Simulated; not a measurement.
# O3Sn2K2, a composed functional: a self-consistent calculation at fixed positions

Program: an electronic-structure code (development build), plane waves with its own PAW datasets. The cell matches entry 1527186 of the Crystallography Open Database, at 1.013 times its volume per atom.

## Input

Lengths are in Å, energies in eV and positions fractional. Keys for the starting density, mixing and convergence are left out.

```yaml
crystal:
  lattice:
    - [3.0137829, 1.74000889, 4.79681139]
    - [-3.0137829, 1.74000889, 4.79681139]
    - [0.0, -3.48001777, 4.79681139]
  atoms:
    - { symbol: O, position: [0.0, 0.0, 0.5] }
    - { symbol: O, position: [0.5, 0.0, 0.0] }
    - { symbol: O, position: [0.0, 0.5, 0.0] }
    - { symbol: Sn, position: [0.24013, 0.24013, 0.24013] }
    - { symbol: Sn, position: [0.75987, 0.75987, 0.75987] }
    - { symbol: K, position: [0.0, 0.0, 0.0] }
    - { symbol: K, position: [0.5, 0.5, 0.5] }
kpoints:
  mp_grid: { grid: [4, 4, 4], shift: [0.5, 0.5, 0.5] }
magnetization:
  spin_polarized: false
scf:
  occupations: { method: gaussian, width: 0.261 }
  lower_state_search: "off"
hamiltonian:
  pseudopotentials: { kind: paw }
  xc: { exchange: { rpbe: 0.89, rpw86: 0.11 }, correlation: lyp }
total_charge: 2
basis:
  ecutwfc: 420
```

## Result

- Free energy: -16882.3100 eV per cell, -2411.7586 eV per atom (its zero depends on the PAW datasets)
- Energy extrapolated to zero smearing: -16882.2764 eV per cell
- Valence electrons: 62
- k-points at the start of the run: 10
- Spin: not polarised

Electrons near each atom are the smooth valence density's integral over a sphere (radii in Å: O 0.95, Sn 1.40, K 1.40). The spheres may overlap, only waves up to 11 Å⁻¹ are summed, and the values aren't ionic charges.

| Atom | Electrons |
|---|---|
| O 1 | 5.61 |
| O 2 | 5.61 |
| O 3 | 5.61 |
| Sn 4 | 12.25 |
| Sn 5 | 12.25 |
| K 6 | 7.80 |
| K 7 | 7.79 |

Long-wave Fourier components of the smooth valence density, as its integral over the cell times exp(-iG·r), in electrons:

| h k l | d, Å | Re | Im |
|---|---|---|---|
| 0 1 0 | 4.907 | 6.90 | 0.00 |
| 0 0 1 | 4.907 | 6.90 | 0.00 |
| 1 0 0 | 4.907 | 6.90 | 0.00 |
| 1 1 1 | 4.797 | -20.6 | 0.00 |
| 0 1 1 | 4.225 | -12.3 | 0.00 |
| 1 0 1 | 4.225 | -12.3 | 0.00 |
| 1 1 0 | 4.225 | -12.3 | 0.00 |
| 1 -1 0 | 3.014 | 21.8 | 0.00 |
| 0 1 -1 | 3.014 | 21.8 | 0.00 |
| 1 0 -1 | 3.014 | 21.8 | 0.00 |
| 1 2 1 | 2.962 | 21.0 | 0.00 |
| 2 1 1 | 2.962 | 21.0 | 0.00 |
| 1 1 2 | 2.962 | 21.0 | 0.00 |
| 1 1 -1 | 2.568 | -11.2 | 0.00 |

This state isn't known to be the ground state.
